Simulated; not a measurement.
# Cu3Pt7SmBa2Re3Lu, PBE: a self-consistent calculation at fixed positions

Program: an electronic-structure code (development build), plane waves with its own PAW datasets. The cell is a stack of two films. It was generated, and needn't be a real material.

## Input

Lengths are in Å, energies in eV and positions fractional. Keys for the starting density, mixing and convergence are left out.

```yaml
crystal:
  lattice:
    - [4.070283, -0.02131, 0.007937]
    - [-0.021469, 4.116092, -0.032063]
    - [0.0352, -0.141159, 18.407]
  atoms:
    - { symbol: Cu, position: [0.406657, 0.927757, 0.54167] }
    - { symbol: Pt, position: [0.405556, 0.42964, 0.53811] }
    - { symbol: Sm, position: [0.905225, 0.417287, 0.172944] }
    - { symbol: Pt, position: [0.902109, 0.927458, 0.070937] }
    - { symbol: Pt, position: [0.909104, 0.922709, 0.271737] }
    - { symbol: Pt, position: [0.409812, 0.428166, 0.065691] }
    - { symbol: Pt, position: [0.398785, 0.431004, 0.277874] }
    - { symbol: Cu, position: [0.40715, 0.933917, 0.060104] }
    - { symbol: Cu, position: [0.412677, 0.925896, 0.283185] }
    - { symbol: Pt, position: [0.407552, 0.927683, 0.663006] }
    - { symbol: Pt, position: [0.407785, 0.94046, 0.418216] }
    - { symbol: Ba, position: [0.910558, 0.423138, 0.673663] }
    - { symbol: Ba, position: [0.910506, 0.428034, 0.405669] }
    - { symbol: Re, position: [0.409866, 0.968492, 0.914479] }
    - { symbol: Re, position: [0.911561, 0.469531, 0.912613] }
    - { symbol: Re, position: [0.425165, 0.465808, 0.808223] }
    - { symbol: Lu, position: [0.914974, 0.979719, 0.811308] }
kpoints:
  mp_grid: { grid: [5, 5, 1], shift: [0.5, 0.0, 0.5] }
magnetization:
  spin_polarized: false
scf:
  occupations: { method: fermi_dirac }
  lower_state_search: "off"
hamiltonian:
  pseudopotentials: { kind: paw }
  xc: pbe
basis:
  ecutwfc: 420
```

## Result

- Free energy: -174995.0956 eV per cell, -10293.8292 eV per atom (its zero depends on the PAW datasets)
- Energy extrapolated to zero smearing: -174994.5394 eV per cell
- Valence electrons: 289
- k-points at the start of the run: 13
- Spin: not polarised

Electrons near each atom are the smooth valence density's integral over a sphere (radii in Å: Cu 1.40, Pt 1.40, Sm 1.40, Ba 1.40, Re 1.40, Lu 1.40). The spheres may overlap, only waves up to 11 Å⁻¹ are summed, and the values aren't ionic charges.

| Atom | Electrons |
|---|---|
| Cu 1 | 20.34 |
| Pt 2 | 17.54 |
| Sm 3 | 14.02 |
| Pt 4 | 17.67 |
| Pt 5 | 17.79 |
| Pt 6 | 17.60 |
| Pt 7 | 17.72 |
| Cu 8 | 21.34 |
| Cu 9 | 21.42 |
| Pt 10 | 17.14 |
| Pt 11 | 17.20 |
| Ba 12 | 7.64 |
| Ba 13 | 7.63 |
| Re 14 | 13.50 |
| Re 15 | 13.46 |
| Re 16 | 13.63 |
| Lu 17 | 23.36 |

Long-wave Fourier components of the smooth valence density, as its integral over the cell times exp(-iG·r), in electrons:

| h k l | d, Å | Re | Im |
|---|---|---|---|
| 0 0 1 | 18.405 | 14.8 | -18.5 |
| 0 0 2 | 9.203 | -6.11 | 1.42 |
| 0 0 3 | 6.135 | -6.18 | 8.32 |
| 0 0 4 | 4.601 | 11.0 | -68.4 |
| 0 1 0 | 4.116 | 46.4 | 16.7 |
| 1 0 0 | 4.070 | -48.7 | -31.8 |
| 0 1 -1 | 4.030 | -5.90 | -4.06 |
| 0 1 1 | 4.003 | 0.24 | -2.38 |
| 1 0 1 | 3.977 | 25.8 | 29.7 |
| 1 0 -1 | 3.971 | 36.4 | 13.5 |
| 0 1 -2 | 3.779 | 0.21 | -4.84 |
| 0 1 2 | 3.736 | -0.89 | 7.78 |
| 1 0 2 | 3.728 | -39.7 | -6.67 |
| 1 0 -2 | 3.717 | -22.9 | -33.9 |

This state isn't known to be the ground state.
